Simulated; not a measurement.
# Zn4Th, a composed functional +U: a self-consistent calculation at fixed positions

Program: an electronic-structure code (development build), plane waves with its own PAW datasets. The cell is strained, with displaced atoms. It was generated, and needn't be a real material.

## Input

Lengths are in Å, energies in eV and positions fractional. Keys for the starting density, mixing and convergence are left out.

```yaml
crystal:
  lattice:
    - [0.014742, 4.208732, -0.007151]
    - [4.210737, 0.014742, 0.003875]
    - [2.108009, 2.120465, -5.123589]
  atoms:
    - { symbol: Zn, position: [0.349135, 0.308371, 0.238548] }
    - { symbol: Zn, position: [0.65045, 0.574201, 0.727351] }
    - { symbol: Zn, position: [0.70008, 0.198484, 0.457563] }
    - { symbol: Zn, position: [0.15955, 0.74899, 0.515467] }
    - { symbol: Th, position: [0.088675, 0.049214, 0.951767] }
kpoints:
  mp_grid: { grid: [5, 5, 4], shift: [0.5, 0.0, 0.0] }
magnetization:
  spin_polarized: false
scf:
  occupations: { method: methfessel_paxton, width: 0.05 }
  lower_state_search: "off"
hamiltonian:
  pseudopotentials: { kind: paw }
  xc: { exchange: r2scan, correlation: pbe }
  hubbard:
    projectors: all-electron-ortho-atomic
    sites: [{ species: Th, l: f, u_eff: 5.27 }]
basis:
  ecutwfc: 500
```

## Result

- Free energy: -26541.2602 eV per cell, -5308.2520 eV per atom (its zero depends on the PAW datasets)
- Energy extrapolated to zero smearing: -26541.2602 eV per cell
- Valence electrons: 60
- k-points at the start of the run: 51
- Spin: not polarised

Electrons near each atom are the smooth valence density's integral over a sphere (radii in Å: Zn 1.40, Th 1.40). The spheres may overlap, only waves up to 11 Å⁻¹ are summed, and the values aren't ionic charges.

| Atom | Electrons |
|---|---|
| Zn 1 | 11.70 |
| Zn 2 | 11.88 |
| Zn 3 | 11.62 |
| Zn 4 | 11.82 |
| Th 5 | 8.46 |

Eigenvalues of the Hubbard occupation matrices (for one spin):

- Th 5 5f: 0.01 0.01 0.01 0.02 0.02 0.02 0.02

Long-wave Fourier components of the smooth valence density, as the integral over the cell of the density times exp(-iG·r), in electrons:

| h k l | d, Å | Re | Im |
|---|---|---|---|
| 0 0 1 | 5.122 | -13.8 | 0.53 |
| 1 0 1 | 3.898 | -8.58 | -2.61 |
| 0 1 0 | 3.897 | -3.56 | -5.97 |
| 0 1 1 | 3.892 | -12.7 | -7.99 |
| 1 0 0 | 3.888 | -4.12 | -2.06 |
| 1 1 1 | 2.987 | 5.03 | -4.83 |
| 1 -1 0 | 2.966 | 3.47 | -11.3 |
| 1 0 2 | 2.656 | 9.51 | 0.17 |
| 0 1 -1 | 2.655 | 14.2 | 1.58 |
| 0 1 2 | 2.650 | 19.4 | 9.61 |
| 1 0 -1 | 2.647 | 10.3 | -5.14 |
| 1 1 2 | 2.582 | 14.4 | 10.6 |
| 1 1 0 | 2.579 | 11.2 | 5.76 |
| 1 -1 1 | 2.571 | 18.0 | 5.26 |

This state isn't known to be the ground state.
